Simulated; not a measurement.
# Si4Ru4Gd2, PBE: a self-consistent calculation at fixed positions

Program: an electronic-structure code (development build), plane waves with its own PAW datasets. The cell is disordered. It was generated, and needn't be a real material.

## Input

Lengths are in Å, energies in eV and positions fractional. Keys for the starting density, mixing and convergence are left out.

```yaml
crystal:
  lattice:
    - [5.260494, 0.692744, 0.386568]
    - [-0.766385, 6.442934, -0.241923]
    - [0.878835, -0.430106, 5.384822]
  atoms:
    - { symbol: Si, position: [0.364911, 0.99954, 0.814147] }
    - { symbol: Si, position: [0.041118, 0.907161, 0.624028] }
    - { symbol: Si, position: [0.303093, 0.272149, 0.617812] }
    - { symbol: Si, position: [0.385148, 0.268847, 0.196862] }
    - { symbol: Ru, position: [0.697358, 0.822522, 0.968243] }
    - { symbol: Ru, position: [0.463405, 0.739143, 0.424173] }
    - { symbol: Ru, position: [0.972567, 0.048909, 0.25012] }
    - { symbol: Ru, position: [0.802578, 0.212043, 0.892912] }
    - { symbol: Gd, position: [0.200669, 0.625079, 0.968808] }
    - { symbol: Gd, position: [0.903808, 0.500054, 0.511569] }
kpoints:
  mp_grid: { grid: [4, 3, 4], shift: [0.0, 0.5, 0.0] }
magnetization:
  spin_polarized: false
scf:
  occupations: { method: fermi_dirac }
  lower_state_search: "off"
hamiltonian:
  pseudopotentials: { kind: paw }
  xc: pbe
basis:
  ecutwfc: 420
```

## Result

- Free energy: -44707.0798 eV per cell, -4470.7080 eV per atom (its zero depends on the PAW datasets)
- Energy extrapolated to zero smearing: -44706.2379 eV per cell
- Valence electrons: 116
- k-points at the start of the run: 26
- Spin: not polarised

Electrons near each atom are the smooth valence density's integral over a sphere (radii in Å: Si 1.40, Ru 1.40, Gd 1.40). The spheres may overlap, only waves up to 11 Å⁻¹ are summed, and the values aren't ionic charges.

| Atom | Electrons |
|---|---|
| Si 1 | 3.88 |
| Si 2 | 3.92 |
| Si 3 | 3.61 |
| Si 4 | 3.48 |
| Ru 5 | 15.23 |
| Ru 6 | 15.03 |
| Ru 7 | 15.04 |
| Ru 8 | 15.12 |
| Gd 9 | 16.03 |
| Gd 10 | 16.00 |

Long-wave Fourier components of the smooth valence density, as its integral over the cell times exp(-iG·r), in electrons:

| h k l | d, Å | Re | Im |
|---|---|---|---|
| 0 1 0 | 6.429 | 0.29 | 15.6 |
| 0 0 1 | 5.287 | 9.53 | -0.98 |
| 1 0 0 | 5.185 | 14.6 | 12.0 |
| 0 1 -1 | 4.395 | 8.37 | 7.96 |
| 1 0 1 | 4.201 | -4.10 | 1.68 |
| 1 1 0 | 4.119 | 8.47 | -6.84 |
| 1 -1 0 | 3.959 | -11.7 | 26.0 |
| 0 1 1 | 3.830 | 15.2 | -8.04 |
| 1 -1 1 | 3.649 | 4.83 | -1.37 |
| 1 1 1 | 3.398 | 3.30 | 18.1 |
| 1 0 -1 | 3.347 | 5.80 | 5.24 |
| 0 2 0 | 3.215 | -6.79 | -13.1 |
| 1 1 -1 | 3.118 | 14.6 | 30.7 |
| 0 2 -1 | 2.934 | -10.3 | 1.83 |

This state isn't known to be the ground state.
